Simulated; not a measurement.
# Pd6Lu2B2, r2SCAN: a self-consistent calculation at fixed positions

Program: an electronic-structure code (development build), plane waves with its own PAW datasets. The cell is strained, with displaced atoms. It was generated, and needn't be a real material.

## Input

Lengths are in Å, energies in eV and positions fractional. Keys for the starting density, mixing and convergence are left out.

```yaml
crystal:
  lattice:
    - [4.144959, 0.065608, -4.084309]
    - [-0.020165, 4.017029, -0.085773]
    - [4.222583, -0.105937, 4.161933]
  atoms:
    - { symbol: Pd, position: [0.248496, 0.505375, 0.727519] }
    - { symbol: Pd, position: [0.748316, 0.490946, 0.24377] }
    - { symbol: Pd, position: [0.997925, 0.032166, 0.491584] }
    - { symbol: Pd, position: [0.502424, 0.007749, 0.027033] }
    - { symbol: Pd, position: [0.243211, 0.49767, 0.234345] }
    - { symbol: Pd, position: [0.752544, 0.486887, 0.774466] }
    - { symbol: Lu, position: [0.018845, 0.985763, 0.000284] }
    - { symbol: Lu, position: [0.483672, 0.969454, 0.467451] }
    - { symbol: B, position: [0.997186, 0.483444, 0.501796] }
    - { symbol: B, position: [0.472962, 0.494838, 0.004289] }
kpoints:
  mp_grid: { grid: [3, 5, 3], shift: [0.0, 0.0, 0.0] }
magnetization:
  spin_polarized: false
scf:
  occupations: { method: fermi_dirac }
  lower_state_search: "off"
hamiltonian:
  pseudopotentials: { kind: paw }
  xc: r2scan
basis:
  ecutwfc: 500
```

## Result

- Free energy: -71719.2589 eV per cell, -7171.9259 eV per atom (its zero depends on the PAW datasets)
- Energy extrapolated to zero smearing: -71719.1745 eV per cell
- Valence electrons: 164
- k-points at the start of the run: 23
- Spin: not polarised

Electrons near each atom are the smooth valence density's integral over a sphere (radii in Å: Pd 1.40, Lu 1.40, B 1.15). The spheres may overlap, only waves up to 11 Å⁻¹ are summed, and the values aren't ionic charges.

| Atom | Electrons |
|---|---|
| Pd 1 | 17.77 |
| Pd 2 | 17.73 |
| Pd 3 | 17.89 |
| Pd 4 | 17.87 |
| Pd 5 | 17.95 |
| Pd 6 | 17.63 |
| Lu 7 | 22.99 |
| Lu 8 | 23.00 |
| B 9 | 3.69 |
| B 10 | 3.65 |

Long-wave Fourier components of the smooth valence density, as its integral over the cell times exp(-iG·r), in electrons:

| h k l | d, Å | Re | Im |
|---|---|---|---|
| 0 0 1 | 5.925 | 2.66 | -8.38 |
| 1 0 0 | 5.817 | 0.92 | -4.77 |
| 1 0 1 | 4.183 | 7.09 | 8.34 |
| 1 0 -1 | 4.120 | 7.67 | -3.02 |
| 0 1 0 | 4.014 | 7.04 | 0.10 |
| 0 1 -1 | 3.382 | -1.36 | 6.32 |
| 1 1 0 | 3.340 | 1.85 | -7.27 |
| 1 -1 0 | 3.269 | -3.29 | 0.52 |
| 0 1 1 | 3.268 | -0.98 | -6.17 |
| 0 0 2 | 2.963 | 12.7 | 1.08 |
| 1 1 -1 | 2.937 | 14.0 | -0.48 |
| 1 -1 1 | 2.910 | 13.2 | -6.47 |
| 2 0 0 | 2.909 | 12.6 | -1.10 |
| 1 1 1 | 2.883 | 11.7 | 10.4 |

This state isn't known to be the ground state.
